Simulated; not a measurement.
# Mg2P2Zn, PBE: a self-consistent calculation at fixed positions

Program: an electronic-structure code (development build), plane waves with its own PAW datasets. The cell is a known structure type with other elements put in, at an estimated volume. It was generated, and needn't be a real material.

## Input

Lengths are in Å, energies in eV and positions fractional. Keys for the starting density, mixing and convergence are left out.

```yaml
crystal:
  lattice:
    - [4.036099, 0.0, 0.0]
    - [-2.01805, 3.495366, 0.0]
    - [0.0, 0.0, 6.47115]
  atoms:
    - { symbol: Mg, position: [0.3333, 0.6667, 0.36944] }
    - { symbol: Mg, position: [0.6667, 0.3333, 0.63056] }
    - { symbol: P, position: [0.3333, 0.6667, 0.76793] }
    - { symbol: P, position: [0.6667, 0.3333, 0.23207] }
    - { symbol: Zn, position: [0.0, 0.0, 0.0] }
kpoints:
  mp_grid: { grid: [5, 5, 3], shift: [0.0, 0.0, 0.0] }
magnetization:
  spin_polarized: false
scf:
  occupations: { method: fermi_dirac }
  lower_state_search: "off"
hamiltonian:
  pseudopotentials: { kind: paw }
  xc: pbe
basis:
  ecutwfc: 420
```

## Result

- Free energy: -8679.4693 eV per cell, -1735.8939 eV per atom (its zero depends on the PAW datasets)
- Energy extrapolated to zero smearing: -8679.4643 eV per cell
- Valence electrons: 42
- k-points at the start of the run: 24
- Spin: not polarised

Electrons near each atom are the smooth valence density's integral over a sphere (radii in Å: Mg 1.40, P 1.39, Zn 1.40). The spheres may overlap, only waves up to 11 Å⁻¹ are summed, and the values aren't ionic charges.

| Atom | Electrons |
|---|---|
| Mg 1 | 9.21 |
| Mg 2 | 9.21 |
| P 3 | 4.60 |
| P 4 | 4.60 |
| Zn 5 | 10.91 |

Long-wave Fourier components of the smooth valence density, as its integral over the cell times exp(-iG·r), in electrons:

| h k l | d, Å | Re | Im |
|---|---|---|---|
| 0 0 1 | 6.471 | -0.49 | 0.00 |
| 0 1 0 | 3.495 | -0.99 | 0.00 |
| 1 0 0 | 3.495 | -0.99 | 0.00 |
| 1 -1 0 | 3.495 | -1.00 | 0.00 |
| 0 0 2 | 3.236 | 3.44 | 0.00 |
| 0 1 1 | 3.075 | 18.9 | 0.00 |
| 0 1 -1 | 3.075 | 7.51 | 0.00 |
| 1 0 1 | 3.075 | 7.51 | 0.00 |
| 1 0 -1 | 3.075 | 18.9 | 0.00 |
| 1 -1 1 | 3.075 | 18.9 | 0.00 |
| 1 -1 -1 | 3.075 | 7.52 | 0.00 |
| 0 1 2 | 2.374 | -2.67 | 0.00 |
| 0 1 -2 | 2.374 | 19.7 | 0.00 |
| 1 0 2 | 2.374 | 19.7 | 0.00 |

This state isn't known to be the ground state.
